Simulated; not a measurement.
# PdHg2, r2SCAN: a self-consistent calculation at fixed positions

Program: an electronic-structure code (development build), plane waves with its own PAW datasets. The cell is a known structure type with other elements put in, then strained and with its atoms displaced. It was generated, and needn't be a real material.

## Input

Lengths are in Å, energies in eV and positions fractional. Keys for the starting density, mixing and convergence are left out.

```yaml
crystal:
  lattice:
    - [4.388237, -0.057884, 0.013378]
    - [-0.057884, 4.777038, -0.060171]
    - [0.008813, -0.039638, 3.048028]
  atoms:
    - { symbol: Pd, position: [0.004531, 0.996791, 0.957252] }
    - { symbol: Hg, position: [0.980893, 0.512748, 0.510362] }
    - { symbol: Hg, position: [0.511042, 0.991722, 0.508542] }
kpoints:
  mp_grid: { grid: [4, 4, 6], shift: [0.5, 0.0, 0.5] }
magnetization:
  spin_polarized: false
scf:
  occupations: { method: gaussian, width: 0.21 }
  lower_state_search: "off"
hamiltonian:
  pseudopotentials: { kind: paw }
  xc: r2scan
basis:
  ecutwfc: 500
```

## Result

- Free energy: -34641.6802 eV per cell, -11547.2267 eV per atom (its zero depends on the PAW datasets)
- Energy extrapolated to zero smearing: -34641.6665 eV per cell
- Valence electrons: 58
- k-points at the start of the run: 48
- Spin: not polarised

Electrons near each atom are the smooth valence density's integral over a sphere (radii in Å: Pd 1.40, Hg 1.40). The spheres may overlap, only waves up to 11 Å⁻¹ are summed, and the values aren't ionic charges.

| Atom | Electrons |
|---|---|
| Pd 1 | 17.45 |
| Hg 2 | 18.62 |
| Hg 3 | 18.74 |

Long-wave Fourier components of the smooth valence density, as its integral over the cell times exp(-iG·r), in electrons:

| h k l | d, Å | Re | Im |
|---|---|---|---|
| 0 1 0 | 4.775 | 15.1 | 2.46 |
| 1 0 0 | 4.387 | 14.5 | 2.57 |
| 1 -1 0 | 3.272 | -14.0 | -1.65 |
| 1 1 0 | 3.191 | -14.0 | -0.40 |
| 0 0 1 | 3.047 | -13.8 | 4.67 |
| 0 1 -1 | 2.599 | 9.99 | -3.85 |
| 0 1 1 | 2.539 | 9.47 | 1.35 |
| 1 0 1 | 2.509 | 9.51 | 0.50 |
| 1 0 -1 | 2.496 | 9.55 | -4.99 |
| 0 2 0 | 2.387 | 29.0 | -0.16 |
| 1 -1 1 | 2.254 | 26.8 | 1.55 |
| 1 1 -1 | 2.218 | 26.3 | -1.06 |
| 1 -1 -1 | 2.206 | 25.7 | -0.91 |
| 2 0 0 | 2.194 | 25.9 | 0.43 |

This state isn't known to be the ground state.
